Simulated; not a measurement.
# Au2Rb2Te6, PBE: a self-consistent calculation at fixed positions

Program: an electronic-structure code (development build), plane waves with its own PAW datasets. The cell is a known structure type with other elements put in, then strained and with its atoms displaced. It was generated, and needn't be a real material.

## Input

Lengths are in Å, energies in eV and positions fractional. Keys for the starting density, mixing and convergence are left out.

```yaml
crystal:
  lattice:
    - [3.123576, 3.672117, 5.453838]
    - [3.123595, -3.685817, 5.463034]
    - [8.069931, -2.1e-05, 0.007465]
  atoms:
    - { symbol: Au, position: [0.000426, 0.014961, 0.998857] }
    - { symbol: Au, position: [0.515171, 0.487685, 0.500103] }
    - { symbol: Rb, position: [0.778906, 0.726097, 0.756695] }
    - { symbol: Rb, position: [0.256986, 0.299599, 0.236523] }
    - { symbol: Te, position: [0.256797, 0.814061, 0.190865] }
    - { symbol: Te, position: [0.204354, 0.726176, 0.80476] }
    - { symbol: Te, position: [0.729655, 0.20011, 0.823438] }
    - { symbol: Te, position: [0.780213, 0.274036, 0.196462] }
    - { symbol: Te, position: [0.713234, 0.712035, 0.337882] }
    - { symbol: Te, position: [0.28726, 0.265649, 0.656945] }
kpoints:
  mp_grid: { grid: [3, 3, 3], shift: [0.5, 0.0, 0.0] }
magnetization:
  spin_polarized: false
scf:
  occupations: { method: gaussian, width: 0.1016 }
  lower_state_search: "off"
hamiltonian:
  pseudopotentials: { kind: paw }
  xc: pbe
basis:
  ecutwfc: 420
```

## Result

- Free energy: -74711.5099 eV per cell, -7471.1510 eV per atom (its zero depends on the PAW datasets)
- Energy extrapolated to zero smearing: -74711.4848 eV per cell
- Valence electrons: 152
- k-points at the start of the run: 14
- Spin: not polarised

Electrons near each atom are the smooth valence density's integral over a sphere (radii in Å: Au 1.40, Rb 1.40, Te 1.40). The spheres may overlap, only waves up to 11 Å⁻¹ are summed, and the values aren't ionic charges.

| Atom | Electrons |
|---|---|
| Au 1 | 18.34 |
| Au 2 | 18.19 |
| Rb 3 | 7.48 |
| Rb 4 | 7.49 |
| Te 5 | 14.14 |
| Te 6 | 14.05 |
| Te 7 | 14.16 |
| Te 8 | 14.12 |
| Te 9 | 14.25 |
| Te 10 | 14.16 |

Long-wave Fourier components of the smooth valence density, as its integral over the cell times exp(-iG·r), in electrons:

| h k l | d, Å | Re | Im |
|---|---|---|---|
| 0 0 1 | 7.000 | 6.62 | -0.63 |
| 0 1 0 | 6.107 | -2.42 | -3.34 |
| 1 0 0 | 6.093 | -1.19 | 1.60 |
| 1 1 1 | 5.981 | 3.79 | -1.03 |
| 1 1 0 | 5.455 | 43.1 | 0.22 |
| 0 1 1 | 5.404 | 43.5 | 0.51 |
| 1 0 1 | 5.402 | 45.1 | 1.38 |
| 0 1 -1 | 4.076 | 26.0 | -2.31 |
| 1 0 -1 | 4.069 | 24.5 | -1.92 |
| 1 1 2 | 3.980 | 13.0 | -0.30 |
| 1 -1 0 | 3.679 | 15.6 | -5.91 |
| 1 2 1 | 3.645 | 13.3 | -10.2 |
| 2 1 1 | 3.639 | 14.0 | -5.46 |
| 1 1 -1 | 3.534 | 45.4 | 1.73 |

This state isn't known to be the ground state.
